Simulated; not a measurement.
# O6Cr2, r2SCAN with spin-orbit coupling: a self-consistent calculation at fixed positions

Program: an electronic-structure code (development build), plane waves with its own PAW datasets. The cell is strained, with displaced atoms. It was generated, and needn't be a real material.

## Input

Lengths are in Å, energies in eV and positions fractional. Keys for the starting density, mixing and convergence are left out.

```yaml
crystal:
  lattice:
    - [2.36864435, 4.20162351, -0.01438195]
    - [2.37632557, -4.20592237, -0.00665452]
    - [0.02522706, 0.00518624, -5.68162674]
  atoms:
    - { symbol: O, position: [0.17932308, 0.48608622, 0.74377362] }
    - { symbol: O, position: [0.46842772, 0.15925227, 0.24052188] }
    - { symbol: Cr, position: [0.8923413, 0.08281343, 0.75778774], spin: 3, spin_axis: [0.00444, 0.00091, -0.99999] }
    - { symbol: Cr, position: [0.09675143, 0.90877463, 0.23176259], spin: 3, spin_axis: [0.00444, 0.00091, -0.99999] }
    - { symbol: O, position: [0.86205313, 0.87738848, 0.00755565] }
    - { symbol: O, position: [0.87540788, 0.88727309, 0.49000757] }
    - { symbol: O, position: [0.65633145, 0.20536605, 0.73398761] }
    - { symbol: O, position: [0.22638746, 0.6654138, 0.24100505] }
kpoints:
  mp_grid: { grid: [4, 4, 3], shift: [0.5, 0.0, 0.5] }
magnetization:
  noncollinear: true
  spin_orbit: true
scf:
  occupations: { method: fermi_dirac }
hamiltonian:
  pseudopotentials: { kind: paw_fr }
  xc: r2scan
basis:
  ecutwfc: 500
```

## Result

- Free energy: -10168.8353 eV per cell, -1271.1044 eV per atom (its zero depends on the PAW datasets)
- Energy extrapolated to zero smearing: -10168.8340 eV per cell
- Valence electrons: 64
- k-points at the start of the run: 48
- Spin: spinor wavefunctions, with every site's spin moment under 0.01 μB

Electrons near each atom are the smooth valence density's integral over a sphere (radii in Å: O 0.95, Cr 1.40). The spheres may overlap, only waves up to 11 Å⁻¹ are summed, and the values aren't ionic charges.

| Atom | Electrons |
|---|---|
| O 1 | 5.52 |
| O 2 | 5.70 |
| Cr 3 | 16.36 |
| Cr 4 | 16.79 |
| O 5 | 5.88 |
| O 6 | 5.72 |
| O 7 | 5.72 |
| O 8 | 5.65 |

Long-wave Fourier components of the smooth valence density, as the integral over the cell of the density times exp(-iG·r), in electrons:

| h k l | d, Å | Re | Im |
|---|---|---|---|
| 0 0 1 | 5.681 | 1.77 | -0.58 |
| 1 -1 0 | 4.204 | 4.98 | 1.40 |
| 0 1 0 | 4.135 | 22.3 | 2.15 |
| 1 0 0 | 4.129 | 19.2 | 1.65 |
| 1 -1 1 | 3.382 | -22.9 | -1.35 |
| 1 -1 -1 | 3.376 | 24.4 | -0.01 |
| 0 1 1 | 3.354 | 16.7 | -2.64 |
| 1 0 1 | 3.354 | -15.5 | 2.03 |
| 0 1 -1 | 3.333 | -14.2 | 4.70 |
| 1 0 -1 | 3.326 | 17.3 | -3.25 |
| 0 0 2 | 2.841 | -25.6 | -3.19 |
| 1 -2 0 | 2.415 | 9.38 | -12.4 |
| 2 -1 0 | 2.411 | 7.27 | 13.2 |
| 1 1 0 | 2.372 | 16.1 | 19.1 |

This state isn't known to be the ground state.
